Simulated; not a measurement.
# As2Li2O6, a composed functional: a self-consistent calculation at fixed positions

Program: an electronic-structure code (development build), plane waves with its own PAW datasets. The cell is a slab in vacuum. It was generated, and needn't be a real material.

## Input

Lengths are in Å, energies in eV and positions fractional. Keys for the starting density, mixing and convergence are left out.

```yaml
crystal:
  lattice:
    - [7.292122, 0.0, 0.0]
    - [0.079678, -4.766149, 0.0]
    - [0.0, 0.0, 19.26196366]
  atoms:
    - { symbol: As, position: [0.855694, 0.480578, 0.47915147] }
    - { symbol: As, position: [0.725605, 0.021523, 0.51155539] }
    - { symbol: Li, position: [0.178757, 0.032736, 0.50713521] }
    - { symbol: Li, position: [0.412982, 0.530488, 0.48033392] }
    - { symbol: O, position: [0.747746, 0.819107, 0.44128419] }
    - { symbol: O, position: [0.479289, 0.895152, 0.52493412] }
    - { symbol: O, position: [0.671833, 0.352724, 0.47263439] }
    - { symbol: O, position: [0.842099, 0.750832, 0.55871581] }
    - { symbol: O, position: [0.070998, 0.653702, 0.45815756] }
    - { symbol: O, position: [0.938684, 0.209773, 0.52177075] }
kpoints:
  mp_grid: { grid: [3, 4, 1], shift: [0.5, 0.5, 0.0] }
magnetization:
  spin_polarized: false
scf:
  occupations: { method: fermi_dirac }
  lower_state_search: "off"
hamiltonian:
  pseudopotentials: { kind: paw }
  xc: { exchange: { pbe: 0.69, slater: 0.31 }, correlation: vwn5 }
efield:
  axis: 3
  dipole_correction: true
basis:
  ecutwfc: 420
```

## Result

- Free energy: -13531.3409 eV per cell, -1353.1341 eV per atom (its zero depends on the PAW datasets)
- Energy extrapolated to zero smearing: -13531.3404 eV per cell
- Valence electrons: 72
- k-points at the start of the run: 6
- Spin: not polarised

Electrons near each atom are the smooth valence density's integral over a sphere (radii in Å: As 1.40, Li 1.40, O 0.95). The spheres may overlap, only waves up to 11 Å⁻¹ are summed, and the values aren't ionic charges.

| Atom | Electrons |
|---|---|
| As 1 | 17.31 |
| As 2 | 16.38 |
| Li 3 | 2.70 |
| Li 4 | 2.67 |
| O 5 | 5.88 |
| O 6 | 5.57 |
| O 7 | 6.20 |
| O 8 | 5.71 |
| O 9 | 5.59 |
| O 10 | 5.96 |

Long-wave Fourier components of the smooth valence density, as the integral over the cell of the density times exp(-iG·r), in electrons:

| h k l | d, Å | Re | Im |
|---|---|---|---|
| 0 0 1 | 19.262 | -69.8 | -1.88 |
| 0 0 2 | 9.631 | 63.4 | 3.52 |
| 1 0 0 | 7.291 | 10.5 | 35.1 |
| 1 0 1 | 6.819 | -9.26 | -34.8 |
| 1 0 -1 | 6.819 | -10.7 | -33.1 |
| 0 0 3 | 6.421 | -54.1 | -4.74 |
| 1 0 2 | 5.813 | 7.23 | 32.3 |
| 1 0 -2 | 5.813 | 9.96 | 28.9 |
| 1 0 3 | 4.819 | -4.70 | -28.2 |
| 1 0 -3 | 4.819 | -8.49 | -23.2 |
| 0 0 4 | 4.816 | 43.3 | 5.43 |
| 0 1 0 | 4.766 | 1.76 | 6.07 |
| 0 1 1 | 4.627 | -1.30 | -1.08 |
| 0 1 -1 | 4.627 | -2.20 | -9.32 |

This state isn't known to be the ground state.
